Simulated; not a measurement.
# Na6Yb2, PBE: a self-consistent calculation at fixed positions

Program: an electronic-structure code (development build), plane waves with its own PAW datasets. The cell is a known structure type with other elements put in, at an estimated volume. It was generated, and needn't be a real material.

## Input

Lengths are in Å, energies in eV and positions fractional. Keys for the starting density, mixing and convergence are left out.

```yaml
crystal:
  lattice:
    - [4.3393921, 4.3393921, 0.0]
    - [4.3393921, -4.3393921, 0.0]
    - [0.0, 0.0, 4.3393921]
  atoms:
    - { symbol: Na, position: [0.25, 0.75, 0.5] }
    - { symbol: Na, position: [0.75, 0.25, 0.5] }
    - { symbol: Na, position: [0.25, 0.25, 0.5] }
    - { symbol: Na, position: [0.75, 0.75, 0.5] }
    - { symbol: Na, position: [0.0, 0.5, 0.0] }
    - { symbol: Na, position: [0.5, 0.0, 0.0] }
    - { symbol: Yb, position: [0.0, 0.0, 0.0], spin: 1.0 }
    - { symbol: Yb, position: [0.5, 0.5, 0.0], spin: 1.0 }
kpoints:
  mp_grid: { grid: [3, 3, 4], shift: [0.0, 0.0, 0.0] }
magnetization:
  spin_polarized: true
scf:
  occupations: { method: cold, width: 0.0425 }
hamiltonian:
  pseudopotentials: { kind: paw }
  xc: pbe
basis:
  ecutwfc: 420
```

## Result

- Free energy: -36501.8740 eV per cell, -4562.7343 eV per atom (its zero depends on the PAW datasets)
- Energy extrapolated to zero smearing: -36501.8742 eV per cell
- Valence electrons: 102
- k-points at the start of the run: 9
- Spin: collinear
- Total spin moment of the cell: about 0.3 μB

Electrons near each atom are the smooth valence density's integral over a sphere (radii in Å: Na 1.40, Yb 1.40). The spheres may overlap, only waves up to 11 Å⁻¹ are summed, and the values aren't ionic charges. The spin moments are the program's own, from other spheres that don't overlap.

| Atom | Electrons | Spin moment, μB |
|---|---|---|
| Na 1 | 8.56 | 0.01 |
| Na 2 | 8.56 | 0.01 |
| Na 3 | 8.56 | 0.01 |
| Na 4 | 8.56 | 0.01 |
| Na 5 | 8.56 | 0.01 |
| Na 6 | 8.56 | 0.01 |
| Yb 7 | 22.16 | 0.03 |
| Yb 8 | 22.16 | 0.03 |

Long-wave Fourier components of the smooth valence density, as its integral over the cell times exp(-iG·r), in electrons:

| h k l | d, Å | Re | Im |
|---|---|---|---|
| 0 0 1 | 4.339 | 23.9 | 0.00 |
| 1 1 0 | 4.339 | 23.9 | 0.00 |
| 1 -1 0 | 4.339 | 23.9 | 0.00 |
| 0 2 0 | 3.068 | 19.9 | 0.00 |
| 1 1 1 | 3.068 | 19.9 | 0.00 |
| 1 1 -1 | 3.068 | 19.9 | 0.00 |
| 1 -1 1 | 3.068 | 19.9 | 0.00 |
| 1 -1 -1 | 3.068 | 19.9 | 0.00 |
| 2 0 0 | 3.068 | 19.9 | 0.00 |
| 0 2 1 | 2.505 | 65.7 | 0.00 |
| 0 2 -1 | 2.505 | 65.7 | 0.00 |
| 2 0 1 | 2.505 | 65.7 | 0.00 |
| 2 0 -1 | 2.505 | 65.7 | 0.00 |
| 0 0 2 | 2.170 | 59.9 | 0.00 |

This state isn't known to be the ground state.
